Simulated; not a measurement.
# Sr4Cu2O6, r2SCAN: a self-consistent calculation at fixed positions

Program: an electronic-structure code (development build), plane waves with its own PAW datasets. The cell matches entry 2002247 of the Crystallography Open Database, at 0.988 times its volume per atom.

## Input

Lengths are in Å, energies in eV and positions fractional. Keys for the starting density, mixing and convergence are left out.

```yaml
crystal:
  lattice:
    - [-6.31895372, 1.94827766, 1.73562056]
    - [6.31895372, -1.94827766, 1.73562056]
    - [12.63790744, 3.89655532, -3.47124113]
  atoms:
    - { symbol: Sr, position: [0.5, 0.3524, 0.4262] }
    - { symbol: Sr, position: [0.5, 0.3524, 0.9262] }
    - { symbol: Sr, position: [0.5, 0.6476, 0.0738] }
    - { symbol: Sr, position: [0.5, 0.6476, 0.5738] }
    - { symbol: Cu, position: [0.5, 0.0, 0.25] }
    - { symbol: Cu, position: [0.5, 0.0, 0.75] }
    - { symbol: O, position: [0.5, 0.154, 0.327] }
    - { symbol: O, position: [0.5, 0.154, 0.827] }
    - { symbol: O, position: [0.5, 0.846, 0.173] }
    - { symbol: O, position: [0.5, 0.846, 0.673] }
    - { symbol: O, position: [0.0, 0.0, 0.0] }
    - { symbol: O, position: [0.0, 0.0, 0.5] }
kpoints:
  mp_grid: { grid: [7, 5, 3], shift: [0.0, 0.0, 0.0] }
magnetization:
  spin_polarized: true
scf:
  occupations: { method: fermi_dirac }
hamiltonian:
  pseudopotentials: { kind: paw }
  xc: r2scan
basis:
  ecutwfc: 500
```

## Result

- Free energy: -30906.6463 eV per cell, -2575.5539 eV per atom (its zero depends on the PAW datasets)
- Energy extrapolated to zero smearing: -30906.6454 eV per cell
- Valence electrons: 114
- k-points at the start of the run: 53 (the crystal's symmetry wasn't imposed)
- Spin: collinear
- Total spin moment of the cell: about 0.0 μB

Electrons near each atom are the smooth valence density's integral over a sphere (radii in Å: Sr 1.40, Cu 1.40, O 0.95). The spheres may overlap, only waves up to 11 Å⁻¹ are summed, and the values aren't ionic charges. The spin moments are the program's own, from other spheres that don't overlap.

| Atom | Electrons | Spin moment, μB |
|---|---|---|
| Sr 1 | 8.14 | 0.00 |
| Sr 2 | 8.14 | 0.00 |
| Sr 3 | 8.14 | 0.00 |
| Sr 4 | 8.14 | 0.00 |
| Cu 5 | 19.14 | 0.45 |
| Cu 6 | 19.14 | -0.45 |
| O 7 | 5.68 | 0.07 |
| O 8 | 5.68 | -0.07 |
| O 9 | 5.68 | 0.07 |
| O 10 | 5.68 | -0.07 |
| O 11 | 5.72 | 0.00 |
| O 12 | 5.72 | 0.00 |

Long-wave Fourier components of the smooth valence density, as its integral over the cell times exp(-iG·r), in electrons:

| h k l | d, Å | Re | Im |
|---|---|---|---|
| 1 -1 -2 | 6.319 | 29.5 | 0.00 |
| 0 0 2 | 3.724 | -18.7 | 0.00 |
| 1 -1 0 | 3.724 | -18.7 | 0.00 |
| 1 0 -2 | 3.347 | 38.4 | 0.00 |
| 0 1 0 | 3.347 | 38.4 | 0.00 |
| 2 -2 -4 | 3.159 | 7.88 | 0.00 |
| 1 -1 -4 | 2.861 | -18.6 | 0.00 |
| 2 -2 -2 | 2.861 | -18.7 | 0.00 |
| 2 -1 -4 | 2.679 | 34.5 | 0.00 |
| 1 -2 -2 | 2.679 | 34.5 | 0.00 |
| 0 1 -2 | 2.592 | -50.5 | 0.00 |
| 1 0 0 | 2.592 | -50.5 | 0.00 |
| 1 0 -4 | 2.398 | -8.87 | 0.00 |
| 1 -2 0 | 2.398 | -8.87 | 0.00 |

This state isn't known to be the ground state.
